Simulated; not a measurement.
# VSe6AgP2As, a composed functional: a self-consistent calculation at fixed positions

Program: an electronic-structure code (development build), plane waves with its own PAW datasets. The cell is a crystal's, with a point defect. It was generated, and needn't be a real material.

## Input

Lengths are in Å, energies in eV and positions fractional. Keys for the starting density, mixing and convergence are left out.

```yaml
crystal:
  lattice:
    - [6.448354, -0.06022, -0.058944]
    - [3.276515, -5.610992, 0.025592]
    - [2.117016, 0.047598, -6.736873]
  atoms:
    - { symbol: V, position: [0.331764, 0.344861, 0.993753] }
    - { symbol: Se, position: [0.39959, 0.644914, 0.72619] }
    - { symbol: Se, position: [0.935558, 0.670919, 0.259895] }
    - { symbol: Ag, position: [0.664813, 0.650862, 0.99168] }
    - { symbol: Se, position: [0.733989, 0.044357, 0.743536] }
    - { symbol: Se, position: [0.211094, 0.042785, 0.259926] }
    - { symbol: P, position: [0.039304, 0.997836, 0.841479] }
    - { symbol: P, position: [0.969808, 0.98683, 0.170208] }
    - { symbol: Se, position: [0.564389, 0.326159, 0.255139] }
    - { symbol: Se, position: [0.120092, 0.320197, 0.747274] }
    - { symbol: As, position: [0.832071, 0.423446, 0.518285] }
kpoints:
  mp_grid: { grid: [4, 3, 3], shift: [0.0, 0.5, 0.5] }
magnetization:
  spin_polarized: false
scf:
  occupations: { method: methfessel_paxton, width: 0.0335 }
  lower_state_search: "off"
hamiltonian:
  pseudopotentials: { kind: paw }
  xc: { exchange: r2scan, correlation: pbe }
basis:
  ecutwfc: 500
```

## Result

- Free energy: -49766.8722 eV per cell, -4524.2611 eV per atom (its zero depends on the PAW datasets)
- Energy extrapolated to zero smearing: -49766.8720 eV per cell
- Valence electrons: 153
- k-points at the start of the run: 19
- Spin: not polarised

Electrons near each atom are the smooth valence density's integral over a sphere (radii in Å: V 1.40, Se 1.40, Ag 1.40, P 1.39, As 1.40). The spheres may overlap, only waves up to 11 Å⁻¹ are summed, and the values aren't ionic charges.

| Atom | Electrons |
|---|---|
| V 1 | 11.93 |
| Se 2 | 15.21 |
| Se 3 | 15.30 |
| Ag 4 | 17.89 |
| Se 5 | 15.20 |
| Se 6 | 15.28 |
| P 7 | 4.96 |
| P 8 | 5.25 |
| Se 9 | 15.04 |
| Se 10 | 15.09 |
| As 11 | 14.00 |

Long-wave Fourier components of the smooth valence density, as its integral over the cell times exp(-iG·r), in electrons:

| h k l | d, Å | Re | Im |
|---|---|---|---|
| 0 0 1 | 6.716 | 14.2 | 2.63 |
| 0 1 0 | 5.579 | -21.1 | -10.7 |
| 1 1 0 | 5.430 | -2.71 | -9.67 |
| 1 0 0 | 5.321 | 0.13 | 9.21 |
| 1 1 1 | 4.901 | -6.96 | 9.91 |
| 1 0 1 | 4.882 | -14.5 | -10.9 |
| 0 1 -1 | 4.335 | -2.59 | 11.7 |
| 0 1 1 | 4.250 | 1.54 | 5.11 |
| 1 1 -1 | 3.765 | -10.2 | 4.34 |
| 1 0 -1 | 3.701 | -14.8 | 0.43 |
| 0 0 2 | 3.358 | -38.0 | -1.26 |
| 1 0 2 | 3.280 | -7.51 | 19.0 |
| 1 1 2 | 3.267 | -13.8 | -25.9 |
| 1 2 0 | 3.215 | 19.4 | 10.2 |

This state isn't known to be the ground state.
